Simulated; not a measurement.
# Cu2Tb2, r2SCAN: a self-consistent calculation at fixed positions

Program: an electronic-structure code (development build), plane waves with its own PAW datasets. The cell matches entry 1524957 of the Crystallography Open Database, at 0.990 times its volume per atom.

## Input

Lengths are in Å, energies in eV and positions fractional. Keys for the starting density, mixing and convergence are left out.

```yaml
crystal:
  lattice:
    - [3.4458642, 0.0, 0.0]
    - [0.0, 3.4458642, 0.0]
    - [0.0, 0.0, 6.97346425]
  atoms:
    - { symbol: Cu, position: [0.0, 0.0, 0.0], spin: 1.0 }
    - { symbol: Cu, position: [0.0, 0.0, 0.5], spin: -1.0 }
    - { symbol: Tb, position: [0.5, 0.5, 0.25], spin: 6.0 }
    - { symbol: Tb, position: [0.5, 0.5, 0.75], spin: -6.0 }
kpoints:
  mp_grid: { grid: [5, 5, 3], shift: [0.0, 0.0, 0.5] }
magnetization:
  spin_polarized: true
scf:
  occupations: { method: gaussian, width: 0.1393 }
hamiltonian:
  pseudopotentials: { kind: paw }
  xc: r2scan
basis:
  ecutwfc: 500
```

## Result

- Free energy: -33177.1513 eV per cell, -8294.2878 eV per atom (its zero depends on the PAW datasets)
- Energy extrapolated to zero smearing: -33177.1441 eV per cell
- Valence electrons: 76
- k-points at the start of the run: 38 (the crystal's symmetry wasn't imposed)
- Spin: collinear
- Total spin moment of the cell: about 0.0 μB

Electrons near each atom are the smooth valence density's integral over a sphere (radii in Å: Cu 1.40, Tb 1.40). The spheres may overlap, only waves up to 11 Å⁻¹ are summed, and the values aren't ionic charges. The spin moments are the program's own, from other spheres that don't overlap.

| Atom | Electrons | Spin moment, μB |
|---|---|---|
| Cu 1 | 18.53 | 0.00 |
| Cu 2 | 18.53 | 0.00 |
| Tb 3 | 16.69 | 6.02 |
| Tb 4 | 16.69 | -6.02 |

Long-wave Fourier components of the smooth valence density, as the integral over the cell of the density times exp(-iG·r), in electrons:

| h k l | d, Å | Re | Im |
|---|---|---|---|
| 0 0 2 | 3.487 | 5.62 | 0.00 |
| 0 1 0 | 3.446 | 5.66 | 0.00 |
| 1 0 0 | 3.446 | 5.66 | 0.00 |
| 0 1 2 | 2.451 | 45.3 | 0.00 |
| 0 1 -2 | 2.451 | 45.3 | 0.00 |
| 1 0 2 | 2.451 | 45.3 | 0.00 |
| 1 0 -2 | 2.451 | 45.3 | 0.00 |
| 1 1 0 | 2.437 | 45.1 | 0.00 |
| 1 -1 0 | 2.437 | 45.2 | 0.00 |
| 1 1 2 | 1.997 | 7.21 | 0.00 |
| 1 1 -2 | 1.997 | 7.17 | 0.00 |
| 1 -1 2 | 1.997 | 7.21 | 0.00 |
| 1 -1 -2 | 1.997 | 7.21 | 0.00 |
| 0 0 4 | 1.743 | 32.5 | 0.00 |

This state isn't known to be the ground state. An open f shell has many self-consistent states, and a run often ends in a higher one.
